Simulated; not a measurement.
# IrTm, PBE0: a self-consistent calculation at fixed positions

Program: an electronic-structure code (development build), plane waves with its own PAW datasets. The cell is a known structure type with other elements put in, at an estimated volume. It was generated, and needn't be a real material.

## Input

Lengths are in Å, energies in eV and positions fractional. Keys for the starting density, mixing and convergence are left out.

```yaml
crystal:
  lattice:
    - [1.5063424, 2.60906109, 0.0]
    - [-1.5063424, 2.60906109, 0.0]
    - [0.0, 0.0, 5.00044378]
  atoms:
    - { symbol: Ir, position: [0.0, 0.0, 0.0], spin: 1.0 }
    - { symbol: Tm, position: [0.3333, 0.3334, 0.5], spin: 2.0 }
kpoints:
  mp_grid: { grid: [7, 7, 4], shift: [0, 0, 0] }
magnetization:
  spin_polarized: true
scf:
  occupations: { method: fermi_dirac, width: 0.0151 }
hamiltonian:
  pseudopotentials: { kind: paw }
  xc: pbe0
basis:
  ecutwfc: 420
```

## Result

- Free energy: -24842.6660 eV per cell, -12421.3330 eV per atom (its zero depends on the PAW datasets)
- Energy extrapolated to zero smearing: -24842.6660 eV per cell
- Valence electrons: 40
- k-points at the start of the run: 48
- Spin: collinear
- Total spin moment of the cell: about 2.0 μB

Electrons near each atom are the smooth valence density's integral over a sphere (radii in Å: Ir 1.40, Tm 1.40). The spheres may overlap, only waves up to 11 Å⁻¹ are summed, and the values aren't ionic charges. The spin moments are the program's own, from other spheres that don't overlap.

| Atom | Electrons | Spin moment, μB |
|---|---|---|
| Ir 1 | 15.80 | 0.00 |
| Tm 2 | 20.96 | 2.01 |

Long-wave Fourier components of the smooth valence density, as its integral over the cell times exp(-iG·r), in electrons:

| h k l | d, Å | Re | Im |
|---|---|---|---|
| 0 0 1 | 5.000 | -5.52 | 0.00 |
| 0 1 0 | 2.609 | 1.47 | -12.3 |
| 1 0 0 | 2.609 | 1.48 | -12.3 |
| 1 1 0 | 2.609 | 1.48 | 12.3 |
| 0 0 2 | 2.500 | 21.7 | 0.00 |
| 0 1 1 | 2.313 | 13.7 | 11.3 |
| 0 1 -1 | 2.313 | 13.7 | 11.3 |
| 1 1 1 | 2.313 | 13.6 | -11.3 |
| 1 1 -1 | 2.313 | 13.6 | -11.3 |
| 1 0 1 | 2.313 | 13.6 | 11.3 |
| 1 0 -1 | 2.313 | 13.6 | 11.3 |
| 0 1 2 | 1.805 | -0.54 | -8.93 |
| 0 1 -2 | 1.805 | -0.53 | -8.92 |
| 1 1 2 | 1.805 | -0.52 | 8.91 |

This state isn't known to be the ground state. A hybrid can settle in a wrong state on a partly filled d or f shell, so these values are doubtful.
